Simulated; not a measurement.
# Ir2As2, PBE +U: a self-consistent calculation at fixed positions

Program: an electronic-structure code (development build), plane waves with its own PAW datasets. The cell is a known structure type with other elements put in, at an estimated volume. It was generated, and needn't be a real material.

## Input

Lengths are in Å, energies in eV and positions fractional. Keys for the starting density, mixing and convergence are left out.

```yaml
crystal:
  lattice:
    - [5.23514339, 2.6175717, 2.6175717]
    - [2.6175717, 5.23514339, 2.6175717]
    - [2.6175717, 2.6175717, 5.23514339]
  atoms:
    - { symbol: Ir, position: [0.0, 0.0, 0.0], spin: 4.0 }
    - { symbol: Ir, position: [0.5, 0.5, 0.5], spin: 4.0 }
    - { symbol: As, position: [0.25, 0.25, 0.25] }
    - { symbol: As, position: [0.75, 0.75, 0.75] }
kpoints:
  mp_grid: { grid: [6, 6, 6], shift: [0.5, 0.5, 0.5] }
magnetization:
  spin_polarized: true
scf:
  occupations: { method: fermi_dirac, width: 0.0655 }
hamiltonian:
  pseudopotentials: { kind: paw }
  xc: pbe
  hubbard:
    projectors: all-electron-ortho-atomic
    sites: [{ species: Ir, l: d, u_eff: 3.97 }]
basis:
  ecutwfc: 420
```

## Result

- Free energy: -33576.4318 eV per cell, -8394.1079 eV per atom (its zero depends on the PAW datasets)
- Energy extrapolated to zero smearing: -33576.4215 eV per cell
- Valence electrons: 64
- k-points at the start of the run: 28
- Spin: collinear, with every site's spin moment under 0.01 μB

Electrons near each atom are the smooth valence density's integral over a sphere (radii in Å: Ir 1.40, As 1.40). The spheres may overlap, only waves up to 11 Å⁻¹ are summed, and the values aren't ionic charges.

| Atom | Electrons |
|---|---|
| Ir 1 | 15.99 |
| Ir 2 | 15.99 |
| As 3 | 14.15 |
| As 4 | 14.15 |

Long-wave Fourier components of the smooth valence density, as its integral over the cell times exp(-iG·r), in electrons:

| h k l | d, Å | Re | Im |
|---|---|---|---|
| 2 2 2 | 3.022 | 0.14 | 0.00 |
| 0 1 1 | 3.022 | 0.14 | 0.00 |
| 1 0 1 | 3.022 | 0.14 | 0.00 |
| 1 1 0 | 3.022 | 0.14 | 0.00 |
| 2 1 1 | 2.618 | 35.2 | 0.00 |
| 1 2 1 | 2.618 | 35.2 | 0.00 |
| 1 1 2 | 2.618 | 35.2 | 0.00 |
| 3 2 3 | 1.851 | 23.0 | 0.00 |
| 3 3 2 | 1.851 | 23.0 | 0.00 |
| 2 3 3 | 1.851 | 23.0 | 0.00 |
| 1 0 -1 | 1.851 | 23.0 | 0.00 |
| 1 -1 0 | 1.851 | 23.0 | 0.00 |
| 0 1 -1 | 1.851 | 23.0 | 0.00 |
| 4 3 3 | 1.579 | -4.25 | 0.00 |

This state isn't known to be the ground state.
